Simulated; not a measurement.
# SCNH3, a composed functional: a self-consistent calculation at fixed positions

Program: an electronic-structure code (development build), plane waves with its own PAW datasets. The system is an isolated atom, molecule or cluster in a periodic box.

## Input

Lengths are in Å, energies in eV and positions fractional. Keys for the starting density, mixing and convergence are left out.

```yaml
crystal:
  lattice:
    - [9.993795, 0.0, 0.0]
    - [0.0, 10.321792, 0.0]
    - [0.0, 0.0, 11.03198]
  atoms:
    - { symbol: S, position: [0.584698175, 0.402104731, 0.586407749] }
    - { symbol: C, position: [0.51311178, 0.530765017, 0.560050306] }
    - { symbol: "N", position: [0.478464693, 0.56130963, 0.408601276] }
    - { symbol: H, position: [0.481751002, 0.597895269, 0.623780902] }
    - { symbol: H, position: [0.561242524, 0.556346792, 0.376219098] }
    - { symbol: H, position: [0.415301825, 0.493946334, 0.397973095] }
kpoints:
  mp_grid: { grid: [1, 1, 1], shift: [0.0, 0.0, 0.0] }
magnetization:
  spin_polarized: false
scf:
  occupations: { method: fermi_dirac }
  lower_state_search: "off"
hamiltonian:
  pseudopotentials: { kind: paw }
  xc:
    exchange: { pbe: { weight: 1.0, kappa: 0.689, mu: 0.2277 } }
    correlation: pbe
basis:
  ecutwfc: 420
```

## Result

- Free energy: -1582.5746 eV per cell, -263.7624 eV per atom (its zero depends on the PAW datasets)
- Energy extrapolated to zero smearing: -1582.5744 eV per cell
- Valence electrons: 18
- k-points at the start of the run: 1
- Spin: not polarised

Electrons near each atom are the smooth valence density's integral over a sphere (radii in Å: S 1.32, C 1.06, N 1.02, H 0.66). The spheres may overlap, only waves up to 11 Å⁻¹ are summed, and the values aren't ionic charges.

| Atom | Electrons |
|---|---|
| S 1 | 5.77 |
| C 2 | 4.29 |
| N 3 | 5.40 |
| H 4 | 0.93 |
| H 5 | 1.20 |
| H 6 | 1.10 |

Long-wave Fourier components of the smooth valence density, as its integral over the cell times exp(-iG·r), in electrons:

| h k l | d, Å | Re | Im |
|---|---|---|---|
| 0 0 1 | 11.032 | -14.6 | 1.04 |
| 0 1 0 | 10.322 | -15.3 | 0.20 |
| 1 0 0 | 9.994 | -16.0 | 2.24 |
| 0 1 1 | 7.537 | 14.7 | -0.73 |
| 0 1 -1 | 7.537 | 10.2 | 0.38 |
| 1 0 1 | 7.407 | 11.2 | -2.41 |
| 1 0 -1 | 7.407 | 14.9 | -1.17 |
| 1 1 0 | 7.180 | 15.5 | -2.31 |
| 1 -1 0 | 7.180 | 12.0 | -0.97 |
| 1 1 1 | 6.018 | -12.9 | 2.76 |
| 1 1 -1 | 6.018 | -12.2 | 0.96 |
| 1 -1 1 | 6.018 | -6.45 | 0.39 |
| 1 -1 -1 | 6.018 | -13.2 | 1.15 |
| 0 0 2 | 5.516 | 6.71 | -1.37 |

This state isn't known to be the ground state.
